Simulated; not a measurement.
# Ir6Sn5Si2, PBE: a self-consistent calculation at fixed positions

Program: an electronic-structure code (development build), plane waves with its own PAW datasets. The cell is a known structure type with other elements put in, then strained and with its atoms displaced. It was generated, and needn't be a real material.

## Input

Lengths are in Å, energies in eV and positions fractional. Keys for the starting density, mixing and convergence are left out.

```yaml
crystal:
  lattice:
    - [6.955374, -0.119573, -0.044049]
    - [-3.581241, 5.855661, 0.119296]
    - [-0.037379, 0.095312, 5.715362]
  atoms:
    - { symbol: Ir, position: [0.266395, 0.025657, 0.275537] }
    - { symbol: Ir, position: [0.705063, 0.724419, 0.741249] }
    - { symbol: Ir, position: [0.034977, 0.284004, 0.243424] }
    - { symbol: Ir, position: [0.29256, 0.077184, 0.754587] }
    - { symbol: Ir, position: [0.735077, 0.770389, 0.261421] }
    - { symbol: Ir, position: [0.959272, 0.218402, 0.758209] }
    - { symbol: Sn, position: [0.290379, 0.633592, 0.541171] }
    - { symbol: Sn, position: [0.650474, 0.352564, 0.489652] }
    - { symbol: Sn, position: [0.008366, 0.60892, 0.02367] }
    - { symbol: Sn, position: [0.597265, 0.978446, 0.012909] }
    - { symbol: Sn, position: [0.344516, 0.403456, 0.008112] }
    - { symbol: Si, position: [0.027414, 0.037957, 0.968203] }
    - { symbol: Si, position: [0.994272, 0.984658, 0.489063] }
kpoints:
  mp_grid: { grid: [3, 3, 3], shift: [0.0, 0.0, 0.5] }
magnetization:
  spin_polarized: false
scf:
  occupations: { method: fermi_dirac, width: 0.0537 }
  lower_state_search: "off"
hamiltonian:
  pseudopotentials: { kind: paw }
  xc: pbe
basis:
  ecutwfc: 420
```

## Result

- Free energy: -103000.5609 eV per cell, -7923.1201 eV per atom (its zero depends on the PAW datasets)
- Energy extrapolated to zero smearing: -103000.5350 eV per cell
- Valence electrons: 180
- k-points at the start of the run: 14
- Spin: not polarised

Electrons near each atom are the smooth valence density's integral over a sphere (radii in Å: Ir 1.40, Sn 1.40, Si 1.40). The spheres may overlap, only waves up to 11 Å⁻¹ are summed, and the values aren't ionic charges.

| Atom | Electrons |
|---|---|
| Ir 1 | 16.31 |
| Ir 2 | 16.19 |
| Ir 3 | 16.54 |
| Ir 4 | 16.43 |
| Ir 5 | 16.39 |
| Ir 6 | 16.67 |
| Sn 7 | 12.22 |
| Sn 8 | 12.29 |
| Sn 9 | 12.25 |
| Sn 10 | 12.48 |
| Sn 11 | 12.95 |
| Si 12 | 6.15 |
| Si 13 | 5.37 |

Long-wave Fourier components of the smooth valence density, as its integral over the cell times exp(-iG·r), in electrons:

| h k l | d, Å | Re | Im |
|---|---|---|---|
| 1 -1 0 | 6.054 | 20.9 | 9.33 |
| 1 0 0 | 5.871 | 8.96 | -5.40 |
| 0 1 0 | 5.791 | 10.3 | -7.59 |
| 0 0 1 | 5.713 | 9.42 | -0.48 |
| 1 -1 -1 | 4.214 | 2.50 | 7.20 |
| 0 1 1 | 4.136 | 7.25 | -0.52 |
| 1 0 1 | 4.108 | 3.28 | -7.18 |
| 1 -1 1 | 4.098 | -1.07 | 10.7 |
| 1 0 -1 | 4.081 | 8.66 | 2.92 |
| 0 1 -1 | 4.001 | 2.32 | -0.74 |
| 2 -1 0 | 3.476 | -18.9 | 26.9 |
| 1 -2 0 | 3.426 | -0.86 | -22.0 |
| 1 1 0 | 3.326 | -26.1 | -20.3 |
| 2 -2 0 | 3.027 | -18.9 | 2.59 |

This state isn't known to be the ground state.
